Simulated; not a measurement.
# Sb2Ru2Sc, revPBE with spin-orbit coupling: a self-consistent calculation at fixed positions

Program: an electronic-structure code (development build), plane waves with its own PAW datasets. The cell is a known structure type with other elements put in, at an estimated volume. It was generated, and needn't be a real material.

## Input

Lengths are in Å, energies in eV and positions fractional. Keys for the starting density, mixing and convergence are left out.

```yaml
crystal:
  lattice:
    - [0.0, 4.40643, 0.0]
    - [4.40643, 0.0, 0.0]
    - [2.203215, 2.203215, -5.370132]
  atoms:
    - { symbol: Sb, position: [0.378, 0.378, 0.244] }
    - { symbol: Sb, position: [0.622, 0.622, 0.756] }
    - { symbol: Ru, position: [0.75, 0.25, 0.5], spin: 2, spin_axis: [0.35487, 0.35487, -0.86495] }
    - { symbol: Ru, position: [0.25, 0.75, 0.5], spin: 2, spin_axis: [0.35487, 0.35487, -0.86495] }
    - { symbol: Sc, position: [0.0, 0.0, 0.0] }
kpoints:
  mp_grid: { grid: [5, 5, 4], shift: [0.5, 0.5, 0.5] }
magnetization:
  noncollinear: true
  spin_orbit: true
scf:
  occupations: { method: fermi_dirac }
hamiltonian:
  pseudopotentials: { kind: paw_fr }
  xc: revpbe
basis:
  ecutwfc: 420
```

## Result

- Free energy: -26896.7838 eV per cell, -5379.3568 eV per atom (its zero depends on the PAW datasets)
- Energy extrapolated to zero smearing: -26896.7363 eV per cell
- Valence electrons: 73
- k-points at the start of the run: 30
- Spin: spinor wavefunctions, with every site's spin moment under 0.01 μB

Electrons near each atom are the smooth valence density's integral over a sphere (radii in Å: Sb 1.40, Ru 1.40, Sc 1.40). The spheres may overlap, only waves up to 11 Å⁻¹ are summed, and the values aren't ionic charges.

| Atom | Electrons |
|---|---|
| Sb 1 | 13.46 |
| Sb 2 | 13.46 |
| Ru 3 | 15.22 |
| Ru 4 | 15.22 |
| Sc 5 | 9.22 |

Long-wave Fourier components of the smooth valence density, as its integral over the cell times exp(-iG·r), in electrons:

| h k l | d, Å | Re | Im |
|---|---|---|---|
| 0 0 1 | 5.370 | -17.4 | 0.00 |
| 0 1 0 | 4.077 | -7.99 | 0.00 |
| 0 1 1 | 4.077 | -7.99 | 0.00 |
| 1 0 0 | 4.077 | -7.99 | 0.00 |
| 1 0 1 | 4.077 | -7.99 | 0.00 |
| 1 1 1 | 3.116 | 4.62 | 0.00 |
| 1 -1 0 | 3.116 | 4.62 | 0.00 |
| 0 1 2 | 2.779 | 16.8 | 0.00 |
| 0 1 -1 | 2.779 | 16.8 | 0.00 |
| 1 0 2 | 2.779 | 16.8 | 0.00 |
| 1 0 -1 | 2.779 | 16.8 | 0.00 |
| 1 1 0 | 2.695 | 23.6 | 0.00 |
| 1 1 2 | 2.695 | 23.6 | 0.00 |
| 1 -1 1 | 2.695 | 23.6 | 0.00 |

This state isn't known to be the ground state.
